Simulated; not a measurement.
# Nb4Ni4Ge4, r2SCAN: a self-consistent calculation at fixed positions

Program: an electronic-structure code (development build), plane waves with its own PAW datasets. The cell is disordered. It was generated, and needn't be a real material.

## Input

Lengths are in Å, energies in eV and positions fractional. Keys for the starting density, mixing and convergence are left out.

```yaml
crystal:
  lattice:
    - [5.086335, 0.146555, 0.024414]
    - [-0.107515, 5.831322, -0.5541]
    - [1.066949, 0.177599, 6.219244]
  atoms:
    - { symbol: Nb, position: [0.904206, 0.075888, 0.055691] }
    - { symbol: Nb, position: [0.795034, 0.622661, 0.168168] }
    - { symbol: Nb, position: [0.24972, 0.583537, 0.80411] }
    - { symbol: Nb, position: [0.839993, 0.303847, 0.685779] }
    - { symbol: Ni, position: [0.390128, 0.926064, 0.04154] }
    - { symbol: Ni, position: [0.481105, 0.320715, 0.031953] }
    - { symbol: Ni, position: [0.416907, 0.973766, 0.672234] }
    - { symbol: Ni, position: [0.791151, 0.783186, 0.758139] }
    - { symbol: Ge, position: [0.006962, 0.957706, 0.421934] }
    - { symbol: Ge, position: [0.330982, 0.675593, 0.405461] }
    - { symbol: Ge, position: [0.482396, 0.137324, 0.345477] }
    - { symbol: Ge, position: [0.112422, 0.351658, 0.310271] }
kpoints:
  mp_grid: { grid: [4, 3, 3], shift: [0.5, 0.5, 0.5] }
magnetization:
  spin_polarized: false
scf:
  occupations: { method: fermi_dirac, width: 0.0531 }
  lower_state_search: "off"
hamiltonian:
  pseudopotentials: { kind: paw }
  xc: r2scan
basis:
  ecutwfc: 500
```

## Result

- Free energy: -58841.9740 eV per cell, -4903.4978 eV per atom (its zero depends on the PAW datasets)
- Energy extrapolated to zero smearing: -58841.9232 eV per cell
- Valence electrons: 180
- k-points at the start of the run: 18
- Spin: not polarised

Electrons near each atom are the smooth valence density's integral over a sphere (radii in Å: Nb 1.40, Ni 1.38, Ge 1.40). The spheres may overlap, only waves up to 11 Å⁻¹ are summed, and the values aren't ionic charges.

| Atom | Electrons |
|---|---|
| Nb 1 | 11.61 |
| Nb 2 | 11.36 |
| Nb 3 | 11.35 |
| Nb 4 | 11.37 |
| Ni 5 | 17.97 |
| Ni 6 | 18.08 |
| Ni 7 | 17.82 |
| Ni 8 | 17.74 |
| Ge 9 | 13.48 |
| Ge 10 | 13.46 |
| Ge 11 | 13.51 |
| Ge 12 | 13.74 |

Long-wave Fourier components of the smooth valence density, as the integral over the cell of the density times exp(-iG·r), in electrons:

| h k l | d, Å | Re | Im |
|---|---|---|---|
| 0 0 1 | 6.200 | 7.37 | -4.11 |
| 0 1 0 | 5.843 | 23.6 | 4.15 |
| 1 0 0 | 5.009 | -18.5 | -10.9 |
| 0 1 -1 | 4.412 | 15.0 | -11.1 |
| 1 0 1 | 4.281 | -29.8 | 5.40 |
| 0 1 1 | 4.109 | -23.4 | -1.02 |
| 1 1 0 | 3.845 | -12.8 | 2.22 |
| 1 -1 0 | 3.762 | -11.3 | -5.28 |
| 1 0 -1 | 3.600 | -1.93 | 10.4 |
| 1 -1 1 | 3.504 | 3.40 | -19.7 |
| 1 1 1 | 3.405 | -0.91 | -1.82 |
| 1 1 -1 | 3.146 | -4.54 | 10.0 |
| 0 0 2 | 3.100 | -6.83 | -0.25 |
| 1 -1 -1 | 2.989 | 8.84 | -4.99 |

This state isn't known to be the ground state. Spin polarisation was switched off, and a magnetic state may lie much lower.
